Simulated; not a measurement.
# As6Mn6Lu, PBE: a self-consistent calculation at fixed positions

Program: an electronic-structure code (development build), plane waves with its own PAW datasets. The cell is a known structure type with other elements put in, then strained and with its atoms displaced. It was generated, and needn't be a real material.

## Input

Lengths are in Å, energies in eV and positions fractional. Keys for the starting density, mixing and convergence are left out.

```yaml
crystal:
  lattice:
    - [5.29698, 0.081894, -0.140409]
    - [-2.577568, 4.482303, 0.096551]
    - [-0.219715, 0.047605, 8.310115]
  atoms:
    - { symbol: As, position: [0.997915, 0.016182, 0.172819] }
    - { symbol: As, position: [0.004381, 0.000802, 0.845986] }
    - { symbol: Mn, position: [0.504131, 0.997824, 0.250876] }
    - { symbol: Mn, position: [0.498169, 0.495683, 0.254244] }
    - { symbol: Mn, position: [0.014813, 0.505994, 0.250894] }
    - { symbol: Mn, position: [0.998335, 0.48129, 0.74718] }
    - { symbol: Mn, position: [0.503401, 0.498916, 0.752749] }
    - { symbol: Mn, position: [0.492492, 0.996724, 0.750067] }
    - { symbol: Lu, position: [0.009705, 0.012469, 0.49087] }
    - { symbol: As, position: [0.334812, 0.679773, 0.992527] }
    - { symbol: As, position: [0.66045, 0.33553, 0.998526] }
    - { symbol: As, position: [0.308937, 0.66737, 0.512735] }
    - { symbol: As, position: [0.680893, 0.339983, 0.504968] }
kpoints:
  mp_grid: { grid: [4, 4, 2], shift: [0.5, 0.5, 0.0] }
magnetization:
  spin_polarized: false
scf:
  occupations: { method: fermi_dirac, width: 0.0103 }
  lower_state_search: "off"
hamiltonian:
  pseudopotentials: { kind: paw }
  xc: pbe
basis:
  ecutwfc: 420
```

## Result

- Free energy: -67262.3156 eV per cell, -5174.0243 eV per atom (its zero depends on the PAW datasets)
- Energy extrapolated to zero smearing: -67262.3079 eV per cell
- Valence electrons: 205
- k-points at the start of the run: 16
- Spin: not polarised

Electrons near each atom are the smooth valence density's integral over a sphere (radii in Å: As 1.40, Mn 1.40, Lu 1.40). The spheres may overlap, only waves up to 11 Å⁻¹ are summed, and the values aren't ionic charges.

| Atom | Electrons |
|---|---|
| As 1 | 14.13 |
| As 2 | 14.01 |
| Mn 3 | 14.67 |
| Mn 4 | 14.65 |
| Mn 5 | 14.68 |
| Mn 6 | 14.79 |
| Mn 7 | 14.75 |
| Mn 8 | 14.78 |
| Lu 9 | 22.97 |
| As 10 | 14.16 |
| As 11 | 14.15 |
| As 12 | 14.34 |
| As 13 | 14.31 |

Long-wave Fourier components of the smooth valence density, as its integral over the cell times exp(-iG·r), in electrons:

| h k l | d, Å | Re | Im |
|---|---|---|---|
| 0 0 1 | 8.301 | -9.42 | 0.15 |
| 1 0 0 | 4.630 | -2.42 | -3.16 |
| 0 1 0 | 4.521 | -4.20 | -3.10 |
| 1 -1 0 | 4.504 | -6.79 | 1.59 |
| 0 0 2 | 4.150 | -17.1 | 3.22 |
| 1 0 -1 | 4.114 | -11.4 | 3.90 |
| 1 -1 -1 | 4.048 | -6.62 | 3.06 |
| 0 1 1 | 3.992 | -6.63 | -1.44 |
| 1 0 1 | 3.976 | -10.2 | -1.44 |
| 0 1 -1 | 3.949 | -5.70 | 3.94 |
| 1 -1 1 | 3.876 | -4.60 | -2.75 |
| 1 0 -2 | 3.154 | 10.5 | -2.39 |
| 1 -1 -2 | 3.134 | 5.68 | -8.22 |
| 0 1 2 | 3.077 | 8.45 | 3.91 |

This state isn't known to be the ground state.
